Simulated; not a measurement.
# Ti2Ge4Bi2YIO4, r2SCAN +U: a self-consistent calculation at fixed positions

Program: an electronic-structure code (development build), plane waves with its own PAW datasets. The cell is a stack of two films. It was generated, and needn't be a real material.

## Input

Lengths are in Å, energies in eV and positions fractional. Keys for the starting density, mixing and convergence are left out.

```yaml
crystal:
  lattice:
    - [3.841246, -0.007827, 0.001239]
    - [-0.008078, 3.947049, 0.008464]
    - [0.005405, 0.035793, 16.782478]
  atoms:
    - { symbol: Ti, position: [0.885223, 0.500699, 0.088977] }
    - { symbol: Ti, position: [0.505146, 0.569606, 0.27348] }
    - { symbol: Ge, position: [0.482614, 0.988098, 0.155118] }
    - { symbol: Ge, position: [0.926938, 0.991018, 0.349253] }
    - { symbol: Ge, position: [0.415091, 0.083734, 0.035745] }
    - { symbol: Ge, position: [0.931656, 0.043009, 0.208194] }
    - { symbol: Bi, position: [0.278824, 0.615897, 0.4649] }
    - { symbol: Bi, position: [0.252297, 0.601642, 0.773008] }
    - { symbol: "Y", position: [0.801211, 0.118074, 0.623114] }
    - { symbol: I, position: [0.794743, 0.0919, 0.923731] }
    - { symbol: O, position: [0.251569, 0.099969, 0.548084] }
    - { symbol: O, position: [0.75526, 0.634299, 0.547901] }
    - { symbol: O, position: [0.252448, 0.094731, 0.696589] }
    - { symbol: O, position: [0.768308, 0.612688, 0.713931] }
kpoints:
  mp_grid: { grid: [5, 5, 1], shift: [0.0, 0.0, 0.5] }
magnetization:
  spin_polarized: false
scf:
  occupations: { method: fermi_dirac }
  lower_state_search: "off"
hamiltonian:
  pseudopotentials: { kind: paw }
  xc: r2scan
  hubbard:
    projectors: all-electron-ortho-atomic
    sites: [{ species: Ti, l: d, u_eff: 3.47 }]
basis:
  ecutwfc: 500
```

## Result

- Free energy: -60696.0027 eV per cell, -4335.4288 eV per atom (its zero depends on the PAW datasets)
- Energy extrapolated to zero smearing: -60695.9430 eV per cell
- Valence electrons: 162
- k-points at the start of the run: 13
- Spin: not polarised

Electrons near each atom are the smooth valence density's integral over a sphere (radii in Å: Ti 1.40, Ge 1.40, Bi 1.40, Y 1.40, I 1.40, O 0.95). The spheres may overlap, only waves up to 11 Å⁻¹ are summed, and the values aren't ionic charges.

| Atom | Electrons |
|---|---|
| Ti 1 | 10.76 |
| Ti 2 | 10.69 |
| Ge 3 | 14.27 |
| Ge 4 | 13.06 |
| Ge 5 | 13.67 |
| Ge 6 | 13.92 |
| Bi 7 | 12.61 |
| Bi 8 | 12.72 |
| Y 9 | 9.04 |
| I 10 | 15.23 |
| O 11 | 5.68 |
| O 12 | 5.66 |
| O 13 | 5.71 |
| O 14 | 5.74 |

Eigenvalues of the Hubbard occupation matrices (for one spin):

- Ti 1 3d: 0.11 0.13 0.17 0.47 0.55
- Ti 2 3d: 0.12 0.13 0.14 0.46 0.53

Long-wave Fourier components of the smooth valence density, as its integral over the cell times exp(-iG·r), in electrons:

| h k l | d, Å | Re | Im |
|---|---|---|---|
| 0 0 1 | 16.782 | 5.22 | -15.5 |
| 0 0 2 | 8.391 | -5.95 | -18.9 |
| 0 0 3 | 5.594 | -1.64 | -2.59 |
| 0 0 4 | 4.196 | 9.10 | 3.16 |
| 0 1 0 | 3.947 | 27.0 | -0.95 |
| 0 1 1 | 3.846 | 17.7 | -30.8 |
| 1 0 0 | 3.841 | 1.51 | 7.34 |
| 0 1 -1 | 3.838 | 13.8 | 0.40 |
| 1 0 1 | 3.745 | -1.90 | 13.2 |
| 1 0 -1 | 3.744 | -15.9 | 8.68 |
| 0 1 2 | 3.578 | -4.91 | -16.6 |
| 0 1 -2 | 3.566 | 10.8 | -2.86 |
| 1 0 2 | 3.494 | -3.44 | 8.43 |
| 1 0 -2 | 3.492 | -6.63 | -11.0 |

This state isn't known to be the ground state.
